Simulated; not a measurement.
# In3Nd, r2SCAN: a self-consistent calculation at fixed positions

Program: an electronic-structure code (development build), plane waves with its own PAW datasets. The cell is a known structure type with other elements put in, then strained and with its atoms displaced. It was generated, and needn't be a real material.

## Input

Lengths are in Å, energies in eV and positions fractional. Keys for the starting density, mixing and convergence are left out.

```yaml
crystal:
  lattice:
    - [4.689005, -0.090459, 0.056293]
    - [-0.090459, 4.573975, 0.01248]
    - [0.056293, 0.01248, 4.700836]
  atoms:
    - { symbol: In, position: [0.976793, 0.533106, 0.496549] }
    - { symbol: In, position: [0.472647, 0.962184, 0.504946] }
    - { symbol: In, position: [0.477486, 0.495402, 0.997829] }
    - { symbol: Nd, position: [0.993487, 0.992528, 0.997519] }
kpoints:
  mp_grid: { grid: [4, 4, 4], shift: [0.0, 0.5, 0.0] }
magnetization:
  spin_polarized: false
scf:
  occupations: { method: fermi_dirac, width: 0.0491 }
  lower_state_search: standard
hamiltonian:
  pseudopotentials: { kind: paw }
  xc: r2scan
basis:
  ecutwfc: 500
```

## Result

- Free energy: -24179.8960 eV per cell, -6044.9740 eV per atom (its zero depends on the PAW datasets)
- Energy extrapolated to zero smearing: -24179.8308 eV per cell
- Valence electrons: 53
- k-points at the start of the run: 32
- Spin: not polarised

Electrons near each atom are the smooth valence density's integral over a sphere (radii in Å: In 1.40, Nd 1.40). The spheres may overlap, only waves up to 11 Å⁻¹ are summed, and the values aren't ionic charges.

| Atom | Electrons |
|---|---|
| In 1 | 11.50 |
| In 2 | 11.49 |
| In 3 | 11.49 |
| Nd 4 | 11.57 |

Long-wave Fourier components of the smooth valence density, as the integral over the cell of the density times exp(-iG·r), in electrons:

| h k l | d, Å | Re | Im |
|---|---|---|---|
| 0 0 1 | 4.700 | -0.21 | 0.39 |
| 1 0 0 | 4.685 | -0.10 | -1.29 |
| 0 1 0 | 4.571 | -0.36 | 4.59 |
| 1 0 1 | 3.359 | -0.81 | -1.10 |
| 1 -1 0 | 3.338 | -0.47 | -1.48 |
| 0 1 1 | 3.287 | -0.96 | -3.07 |
| 1 0 -1 | 3.279 | -1.04 | -0.24 |
| 0 1 -1 | 3.267 | -0.92 | -3.90 |
| 1 1 0 | 3.210 | -0.52 | -0.71 |
| 1 -1 1 | 2.738 | 25.9 | 2.79 |
| 1 -1 -1 | 2.705 | 25.7 | 2.54 |
| 1 1 1 | 2.677 | 25.2 | 4.04 |
| 1 1 -1 | 2.625 | 24.5 | 3.69 |
| 0 0 2 | 2.350 | 22.0 | 0.19 |

This state isn't known to be the ground state. Spin polarisation was switched off, and a magnetic state may lie much lower.
